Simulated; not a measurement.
# OCd, r2SCAN: a self-consistent calculation at fixed positions

Program: an electronic-structure code (development build), plane waves with its own PAW datasets. The system is an isolated atom, molecule or cluster in a periodic box.

## Input

Lengths are in Å, energies in eV and positions fractional. Keys for the starting density, mixing and convergence are left out.

```yaml
crystal:
  lattice:
    - [11.948761, 0.0, 0.0]
    - [0.0, 12.05248, 0.0]
    - [0.0, 0.0, 12.1671]
  atoms:
    - { symbol: O, position: [0.348851, 0.366633, 0.846343] }
    - { symbol: Cd, position: [0.219233, 0.215996, 0.828173] }
kpoints:
  mp_grid: { grid: [1, 1, 1], shift: [0.0, 0.0, 0.0] }
magnetization:
  spin_polarized: false
scf:
  occupations: { method: fermi_dirac }
  lower_state_search: "off"
hamiltonian:
  pseudopotentials: { kind: paw }
  xc: r2scan
basis:
  ecutwfc: 500
```

## Result

- Free energy: -8830.2051 eV per cell, -4415.1026 eV per atom (its zero depends on the PAW datasets)
- Energy extrapolated to zero smearing: -8830.0866 eV per cell
- Valence electrons: 26
- k-points at the start of the run: 1
- Spin: not polarised

Electrons near each atom are the smooth valence density's integral over a sphere (radii in Å: O 0.95, Cd 1.40). The spheres may overlap, only waves up to 11 Å⁻¹ are summed, and the values aren't ionic charges.

| Atom | Electrons |
|---|---|
| O 1 | 5.24 |
| Cd 2 | 18.45 |

Long-wave Fourier components of the smooth valence density, as its integral over the cell times exp(-iG·r), in electrons:

| h k l | d, Å | Re | Im |
|---|---|---|---|
| 0 0 1 | 12.167 | 12.6 | 22.0 |
| 0 1 0 | 12.053 | -0.20 | -23.3 |
| 1 0 0 | 11.949 | -0.03 | -23.8 |
| 0 1 1 | 8.563 | 19.2 | -11.1 |
| 0 1 -1 | 8.563 | -20.2 | -11.2 |
| 1 0 1 | 8.525 | 19.8 | -11.2 |
| 1 0 -1 | 8.525 | -20.5 | -11.6 |
| 1 1 0 | 8.486 | -18.3 | -1.27 |
| 1 -1 0 | 8.486 | 24.6 | 0.31 |
| 1 1 1 | 6.960 | -7.10 | -15.7 |
| 1 1 -1 | 6.960 | -10.0 | 15.7 |
| 1 -1 1 | 6.960 | 11.7 | 21.0 |
| 1 -1 -1 | 6.960 | 12.1 | -20.6 |
| 0 0 2 | 6.084 | -11.8 | 20.1 |

This state isn't known to be the ground state.
